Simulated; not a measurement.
# YGe2Rh2, a composed functional: a self-consistent calculation at fixed positions

Program: an electronic-structure code (development build), plane waves with its own PAW datasets. The cell is strained, with displaced atoms. It was generated, and needn't be a real material.

## Input

Lengths are in Å, energies in eV and positions fractional. Keys for the starting density, mixing and convergence are left out.

```yaml
crystal:
  lattice:
    - [-0.061152, 4.145864, -0.029951]
    - [4.030467, -0.061152, 0.007972]
    - [1.974742, 2.07961, -5.134097]
  atoms:
    - { symbol: "Y", position: [0.003023, 0.979251, 0.99995] }
    - { symbol: Ge, position: [0.383961, 0.384236, 0.239994] }
    - { symbol: Ge, position: [0.620132, 0.613529, 0.755621] }
    - { symbol: Rh, position: [0.746855, 0.240524, 0.498978], spin: 1.0 }
    - { symbol: Rh, position: [0.265003, 0.758453, 0.499996], spin: 1.0 }
kpoints:
  mp_grid: { grid: [3, 3, 2], shift: [0, 0, 0] }
magnetization:
  spin_polarized: true
scf:
  occupations: { method: cold, width: 0.1472 }
hamiltonian:
  pseudopotentials: { kind: paw }
  xc:
    exchange: pbe
    correlation: pbe
    exx: { coeff: 0.371, omega: 0.235 }
basis:
  ecutwfc: 420
```

## Result

The hybrid ran on the mesh above. Its free energy and density were then corrected to a 5×5×4 mesh, by adding the change that a PBE run showed between the two meshes.

- Free energy: -25261.9584 eV per cell, -5052.3917 eV per atom (its zero depends on the PAW datasets)
- Valence electrons: 73
- k-points at the start of the run: 10
- Spin: collinear
- Total spin moment of the cell: about 0.1 μB

Electrons near each atom are the smooth valence density's integral over a sphere (radii in Å: Y 1.40, Ge 1.40, Rh 1.40). The spheres may overlap, only waves up to 11 Å⁻¹ are summed, and the values aren't ionic charges. The spin moments are the program's own, from other spheres that don't overlap.

| Atom | Electrons | Spin moment, μB |
|---|---|---|
| Y 1 | 8.79 | 0.01 |
| Ge 2 | 13.44 | 0.00 |
| Ge 3 | 13.46 | 0.01 |
| Rh 4 | 16.58 | 0.01 |
| Rh 5 | 16.59 | 0.01 |

Long-wave Fourier components of the smooth valence density, as its integral over the cell times exp(-iG·r), in electrons:

| h k l | d, Å | Re | Im |
|---|---|---|---|
| 0 0 1 | 5.123 | -19.5 | -0.07 |
| 1 0 1 | 3.861 | -7.36 | -0.19 |
| 1 0 0 | 3.823 | -10.9 | 0.14 |
| 0 1 0 | 3.754 | -8.37 | 0.75 |
| 0 1 1 | 3.745 | -10.1 | 0.54 |
| 1 -1 0 | 2.933 | 2.93 | -0.27 |
| 1 1 1 | 2.847 | 3.05 | 1.32 |
| 1 0 2 | 2.654 | 15.2 | 0.13 |
| 1 0 -1 | 2.617 | 16.7 | -0.42 |
| 0 1 -1 | 2.610 | 14.3 | 0.50 |
| 0 1 2 | 2.601 | 17.5 | 1.00 |
| 0 0 2 | 2.561 | 4.96 | -0.37 |
| 1 -1 1 | 2.559 | 23.8 | -1.32 |
| 1 -1 -1 | 2.531 | 22.8 | -1.43 |

This state isn't known to be the ground state.
